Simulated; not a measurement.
# CdGeS4Li2, r2SCAN with spin-orbit coupling: a self-consistent calculation at fixed positions

Program: an electronic-structure code (development build), plane waves with its own PAW datasets. The cell is a known structure type with other elements put in, at an estimated volume. It was generated, and needn't be a real material.

## Input

Lengths are in Å, energies in eV and positions fractional. Keys for the starting density, mixing and convergence are left out.

```yaml
crystal:
  lattice:
    - [-3.173313, 3.173313, 3.775583]
    - [3.173313, -3.173313, 3.775583]
    - [3.173313, 3.173313, -3.775583]
  atoms:
    - { symbol: Cd, position: [0.0, 0.0, 0.0] }
    - { symbol: Ge, position: [0.5, 0.5, 0.0] }
    - { symbol: S, position: [0.4654, 0.4654, 0.606] }
    - { symbol: S, position: [0.5346, 0.1406, 0.0] }
    - { symbol: S, position: [0.8594, 0.8594, 0.394] }
    - { symbol: S, position: [0.1406, 0.5346, 0.0] }
    - { symbol: Li, position: [0.75, 0.25, 0.5] }
    - { symbol: Li, position: [0.25, 0.75, 0.5] }
kpoints:
  mp_grid: { grid: [4, 4, 4], shift: [0.5, 0.5, 0.5] }
magnetization:
  noncollinear: true
  spin_orbit: true
scf:
  occupations: { method: fermi_dirac }
hamiltonian:
  pseudopotentials: { kind: paw_fr }
  xc: r2scan
basis:
  ecutwfc: 500
```

## Result

- Free energy: -16599.3118 eV per cell, -2074.9140 eV per atom (its zero depends on the PAW datasets)
- Energy extrapolated to zero smearing: -16599.3115 eV per cell
- Valence electrons: 64
- k-points at the start of the run: 64 (the crystal's symmetry wasn't imposed)
- Spin: spinor wavefunctions, with every site's spin moment under 0.01 μB

Electrons near each atom are the smooth valence density's integral over a sphere (radii in Å: Cd 1.40, Ge 1.40, S 1.32, Li 1.40). The spheres may overlap, only waves up to 11 Å⁻¹ are summed, and the values aren't ionic charges.

| Atom | Electrons |
|---|---|
| Cd 1 | 18.36 |
| Ge 2 | 13.70 |
| S 3 | 5.46 |
| S 4 | 5.46 |
| S 5 | 5.46 |
| S 6 | 5.46 |
| Li 7 | 2.99 |
| Li 8 | 2.99 |

Long-wave Fourier components of the smooth valence density, as the integral over the cell of the density times exp(-iG·r), in electrons:

| h k l | d, Å | Re | Im |
|---|---|---|---|
| 0 1 0 | 4.859 | 1.98 | 0.00 |
| 0 1 -1 | 4.859 | 1.98 | 0.00 |
| 1 0 0 | 4.859 | 1.98 | 0.00 |
| 1 0 -1 | 4.859 | 1.98 | 0.00 |
| 0 0 1 | 4.488 | 25.0 | 0.00 |
| 1 -1 0 | 4.488 | 25.0 | 0.00 |
| 1 1 -1 | 3.776 | 15.1 | 0.00 |
| 1 -1 1 | 3.173 | 18.4 | 0.00 |
| 1 -1 -1 | 3.173 | 18.4 | 0.00 |
| 0 2 -1 | 2.889 | 25.7 | -7.99 |
| 1 1 0 | 2.889 | 25.7 | 7.99 |
| 1 1 -2 | 2.889 | 25.7 | 7.99 |
| 2 0 -1 | 2.889 | 25.7 | -7.99 |
| 0 1 1 | 2.657 | 4.51 | -4.30 |

This state isn't known to be the ground state.
